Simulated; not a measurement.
# Au2Ag2Te4, PBE: a self-consistent calculation at fixed positions

Program: an electronic-structure code (development build), plane waves with its own PAW datasets. The cell matches entry 9003557 of the Crystallography Open Database, at 1.041 times its volume per atom.

## Input

Lengths are in Å, energies in eV and positions fractional. Keys for the starting density, mixing and convergence are left out.

```yaml
crystal:
  lattice:
    - [5.192625, 0.0, 0.0]
    - [0.0, 4.478183, 0.0]
    - [0.00526, 0.0, 7.536602]
  atoms:
    - { symbol: Au, position: [0.0, 0.0, 0.0] }
    - { symbol: Au, position: [0.0, 0.0, 0.5] }
    - { symbol: Ag, position: [0.5, 0.5, 0.0] }
    - { symbol: Ag, position: [0.5, 0.5, 0.5] }
    - { symbol: Te, position: [0.6277, 0.0, 0.2509] }
    - { symbol: Te, position: [0.3723, 0.0, 0.7491] }
    - { symbol: Te, position: [0.1089, 0.5, 0.2582] }
    - { symbol: Te, position: [0.8911, 0.5, 0.7418] }
kpoints:
  mp_grid: { grid: [4, 4, 3], shift: [0.0, 0.0, 0.0] }
magnetization:
  spin_polarized: false
scf:
  occupations: { method: gaussian, width: 0.0116 }
  lower_state_search: "off"
hamiltonian:
  pseudopotentials: { kind: paw }
  xc: pbe
basis:
  ecutwfc: 420
```

## Result

- Free energy: -69397.4443 eV per cell, -8674.6805 eV per atom (its zero depends on the PAW datasets)
- Energy extrapolated to zero smearing: -69397.4443 eV per cell
- Valence electrons: 140
- k-points at the start of the run: 21
- Spin: not polarised

Electrons near each atom are the smooth valence density's integral over a sphere (radii in Å: Au 1.40, Ag 1.40, Te 1.40). The spheres may overlap, only waves up to 11 Å⁻¹ are summed, and the values aren't ionic charges.

| Atom | Electrons |
|---|---|
| Au 1 | 17.87 |
| Au 2 | 17.91 |
| Ag 3 | 18.05 |
| Ag 4 | 18.11 |
| Te 5 | 14.12 |
| Te 6 | 14.12 |
| Te 7 | 14.09 |
| Te 8 | 14.09 |

Long-wave Fourier components of the smooth valence density, as its integral over the cell times exp(-iG·r), in electrons:

| h k l | d, Å | Re | Im |
|---|---|---|---|
| 0 0 1 | 7.537 | -1.64 | 0.00 |
| 1 0 0 | 5.193 | 1.33 | 0.00 |
| 0 1 0 | 4.478 | -1.06 | 0.00 |
| 1 0 1 | 4.277 | 1.23 | 0.00 |
| 1 0 -1 | 4.275 | -2.91 | 0.00 |
| 0 1 1 | 3.850 | 1.03 | 0.00 |
| 0 1 -1 | 3.850 | 1.03 | 0.00 |
| 0 0 2 | 3.768 | 12.4 | 0.00 |
| 1 1 0 | 3.391 | 22.9 | 0.00 |
| 1 -1 0 | 3.391 | 22.9 | 0.00 |
| 1 1 1 | 3.093 | 26.8 | 0.00 |
| 1 -1 1 | 3.093 | 26.8 | 0.00 |
| 1 1 -1 | 3.092 | -25.0 | 0.00 |
| 1 -1 -1 | 3.092 | -25.0 | 0.00 |

This state isn't known to be the ground state.
